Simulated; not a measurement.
# S7RbP2In, r2SCAN: a self-consistent calculation at fixed positions

Program: an electronic-structure code (development build), plane waves with its own PAW datasets. The cell is a known structure type with other elements put in, at an estimated volume, with no exact symmetry. It was generated, and needn't be a real material.

## Input

Lengths are in Å, energies in eV and positions fractional. Keys for the starting density, mixing and convergence are left out.

```yaml
crystal:
  lattice:
    - [4.70257411, 5.33621246, -0.07671497]
    - [4.62979607, -5.2723262, -0.05634157]
    - [1.13752406, 0.01988824, -6.47610962]
  atoms:
    - { symbol: S, position: [0.707976, 0.630292, 0.306087] }
    - { symbol: S, position: [0.371391, 0.286645, 0.714979] }
    - { symbol: S, position: [0.887237, 0.523432, 0.80086] }
    - { symbol: S, position: [0.482525, 0.099685, 0.182746] }
    - { symbol: Rb, position: [0.923194, 0.087316, 0.494954] }
    - { symbol: P, position: [0.953692, 0.637369, 0.088884] }
    - { symbol: P, position: [0.357526, 0.047087, 0.921247] }
    - { symbol: In, position: [0.502015, 0.502181, 0.99167] }
    - { symbol: S, position: [0.023979, 0.966458, 0.987711] }
    - { symbol: S, position: [0.168594, 0.520336, 0.249887] }
    - { symbol: S, position: [0.479869, 0.826106, 0.740563] }
kpoints:
  mp_grid: { grid: [3, 3, 3], shift: [0.0, 0.5, 0.0] }
magnetization:
  spin_polarized: false
scf:
  occupations: { method: fermi_dirac }
  lower_state_search: "off"
hamiltonian:
  pseudopotentials: { kind: paw }
  xc: r2scan
basis:
  ecutwfc: 500
```

## Result

- Free energy: -16754.4707 eV per cell, -1523.1337 eV per atom (its zero depends on the PAW datasets)
- Energy extrapolated to zero smearing: -16754.4706 eV per cell
- Valence electrons: 74
- k-points at the start of the run: 14
- Spin: not polarised

Electrons near each atom are the smooth valence density's integral over a sphere (radii in Å: S 1.32, Rb 1.40, P 1.39, In 1.40). The spheres may overlap, only waves up to 11 Å⁻¹ are summed, and the values aren't ionic charges.

| Atom | Electrons |
|---|---|
| S 1 | 5.30 |
| S 2 | 5.43 |
| S 3 | 5.19 |
| S 4 | 5.30 |
| Rb 5 | 7.44 |
| P 6 | 4.84 |
| P 7 | 5.01 |
| In 8 | 11.16 |
| S 9 | 5.23 |
| S 10 | 5.27 |
| S 11 | 5.21 |

Long-wave Fourier components of the smooth valence density, as its integral over the cell times exp(-iG·r), in electrons:

| h k l | d, Å | Re | Im |
|---|---|---|---|
| 1 0 0 | 6.981 | -7.06 | -0.23 |
| 0 1 0 | 6.893 | -7.09 | 0.95 |
| 0 0 1 | 6.459 | 16.1 | 0.93 |
| 1 -1 0 | 5.304 | 11.6 | -5.74 |
| 1 0 1 | 5.125 | -7.74 | -9.27 |
| 0 1 1 | 5.076 | -6.79 | 7.41 |
| 1 1 0 | 4.584 | 0.15 | -0.76 |
| 1 0 -1 | 4.432 | -11.9 | -0.64 |
| 0 1 -1 | 4.418 | -11.0 | 1.20 |
| 1 1 1 | 4.120 | 8.41 | 1.70 |
| 1 -1 1 | 4.106 | 5.16 | -10.3 |
| 1 -1 -1 | 4.092 | 3.80 | -12.5 |
| 2 0 0 | 3.490 | 17.6 | 9.59 |
| 1 1 -1 | 3.446 | -2.13 | 0.26 |

This state isn't known to be the ground state.
